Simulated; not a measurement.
# SbRhMn, r2SCAN: a self-consistent calculation at fixed positions

Program: an electronic-structure code (development build), plane waves with its own PAW datasets. The cell is strained, with displaced atoms. It was generated, and needn't be a real material.

## Input

Lengths are in Å, energies in eV and positions fractional. Keys for the starting density, mixing and convergence are left out.

```yaml
crystal:
  lattice:
    - [-0.071916, 3.014715, 2.948168]
    - [3.001562, -0.118199, 2.994451]
    - [2.977994, 3.037429, -0.09463]
  atoms:
    - { symbol: Sb, position: [0.953749, 0.990802, 0.003573] }
    - { symbol: Rh, position: [0.257611, 0.274339, 0.257494] }
    - { symbol: Mn, position: [0.50174, 0.491832, 0.512487] }
kpoints:
  mp_grid: { grid: [5, 5, 5], shift: [0.5, 0.5, 0.5] }
magnetization:
  spin_polarized: false
scf:
  occupations: { method: fermi_dirac }
  lower_state_search: "off"
hamiltonian:
  pseudopotentials: { kind: paw }
  xc: r2scan
basis:
  ecutwfc: 500
```

## Result

- Free energy: -16817.0117 eV per cell, -5605.6706 eV per atom (its zero depends on the PAW datasets)
- Energy extrapolated to zero smearing: -16816.9024 eV per cell
- Valence electrons: 47
- k-points at the start of the run: 63
- Spin: not polarised

Electrons near each atom are the smooth valence density's integral over a sphere (radii in Å: Sb 1.40, Rh 1.40, Mn 1.40). The spheres may overlap, only waves up to 11 Å⁻¹ are summed, and the values aren't ionic charges.

| Atom | Electrons |
|---|---|
| Sb 1 | 13.26 |
| Rh 2 | 16.55 |
| Mn 3 | 14.35 |

Long-wave Fourier components of the smooth valence density, as its integral over the cell times exp(-iG·r), in electrons:

| h k l | d, Å | Re | Im |
|---|---|---|---|
| 0 1 0 | 3.583 | -3.21 | -12.1 |
| 0 0 1 | 3.549 | -1.88 | -11.5 |
| 1 0 0 | 3.514 | -2.38 | -9.06 |
| 1 1 1 | 3.404 | 1.01 | 15.0 |
| 1 0 1 | 3.082 | 8.31 | 2.49 |
| 0 1 1 | 3.024 | 8.76 | 2.18 |
| 1 1 0 | 3.016 | 8.22 | 5.61 |
| 0 1 -1 | 2.207 | 22.3 | 0.78 |
| 1 -1 0 | 2.194 | 22.0 | 1.77 |
| 1 0 -1 | 2.154 | 21.5 | 2.48 |
| 1 1 2 | 2.125 | 20.9 | -1.16 |
| 1 2 1 | 2.118 | 20.4 | -0.36 |
| 2 1 1 | 2.107 | 19.8 | 1.11 |
| 1 -1 1 | 1.890 | -1.37 | -3.84 |

This state isn't known to be the ground state.
